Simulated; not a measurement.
# Y2K2S4, r2SCAN: a self-consistent calculation at fixed positions

Program: an electronic-structure code (development build), plane waves with its own PAW datasets. The cell is a known structure type with other elements put in, at an estimated volume, with no exact symmetry. It was generated, and needn't be a real material.

## Input

Lengths are in Å, energies in eV and positions fractional. Keys for the starting density, mixing and convergence are left out.

```yaml
crystal:
  lattice:
    - [6.07981607, 3.69659679, 0.11107658]
    - [-1.9562005, 3.5746514, -0.04308325]
    - [0.10460996, -2.41293844, 7.3753535]
  atoms:
    - { symbol: "Y", position: [0.250346, 0.701678, 0.507846] }
    - { symbol: "Y", position: [0.762994, 0.253525, 0.500229] }
    - { symbol: K, position: [0.990546, 0.989822, 0.002621] }
    - { symbol: K, position: [0.484796, 0.508997, 0.005095] }
    - { symbol: S, position: [0.110199, 0.361349, 0.705865] }
    - { symbol: S, position: [0.634988, 0.808868, 0.70429] }
    - { symbol: S, position: [0.349668, 0.087893, 0.287576] }
    - { symbol: S, position: [0.89379, 0.647241, 0.306136] }
kpoints:
  mp_grid: { grid: [3, 5, 3], shift: [0.5, 0.0, 0.5] }
magnetization:
  spin_polarized: false
scf:
  occupations: { method: methfessel_paxton, width: 0.2461 }
  lower_state_search: "off"
hamiltonian:
  pseudopotentials: { kind: paw }
  xc: r2scan
basis:
  ecutwfc: 500
```

## Result

- Free energy: -14444.6322 eV per cell, -1805.5790 eV per atom (its zero depends on the PAW datasets)
- Energy extrapolated to zero smearing: -14444.6322 eV per cell
- Valence electrons: 64
- k-points at the start of the run: 23
- Spin: not polarised

Electrons near each atom are the smooth valence density's integral over a sphere (radii in Å: Y 1.40, K 1.40, S 1.32). The spheres may overlap, only waves up to 11 Å⁻¹ are summed, and the values aren't ionic charges.

| Atom | Electrons |
|---|---|
| Y 1 | 8.75 |
| Y 2 | 8.78 |
| K 3 | 7.86 |
| K 4 | 7.85 |
| S 5 | 5.43 |
| S 6 | 5.40 |
| S 7 | 5.38 |
| S 8 | 5.42 |

Long-wave Fourier components of the smooth valence density, as the integral over the cell of the density times exp(-iG·r), in electrons:

| h k l | d, Å | Re | Im |
|---|---|---|---|
| 0 0 1 | 7.368 | -8.97 | 0.13 |
| 1 0 0 | 7.051 | 2.41 | -0.75 |
| 1 0 -1 | 5.454 | -0.20 | -0.36 |
| 1 0 1 | 4.798 | -2.43 | -0.69 |
| 0 1 -1 | 3.946 | 2.48 | 2.37 |
| 0 1 0 | 3.901 | -2.31 | 2.17 |
| 0 0 2 | 3.684 | 12.3 | -1.09 |
| 1 1 -1 | 3.559 | 2.18 | 0.40 |
| 2 0 0 | 3.525 | -0.81 | 2.62 |
| 1 0 -2 | 3.451 | 0.41 | -0.47 |
| 1 1 0 | 3.423 | 10.1 | -0.12 |
| 1 -1 0 | 3.404 | 1.04 | 2.58 |
| 2 0 -1 | 3.351 | 10.4 | 0.80 |
| 1 -1 1 | 3.338 | 9.97 | -0.10 |

This state isn't known to be the ground state.
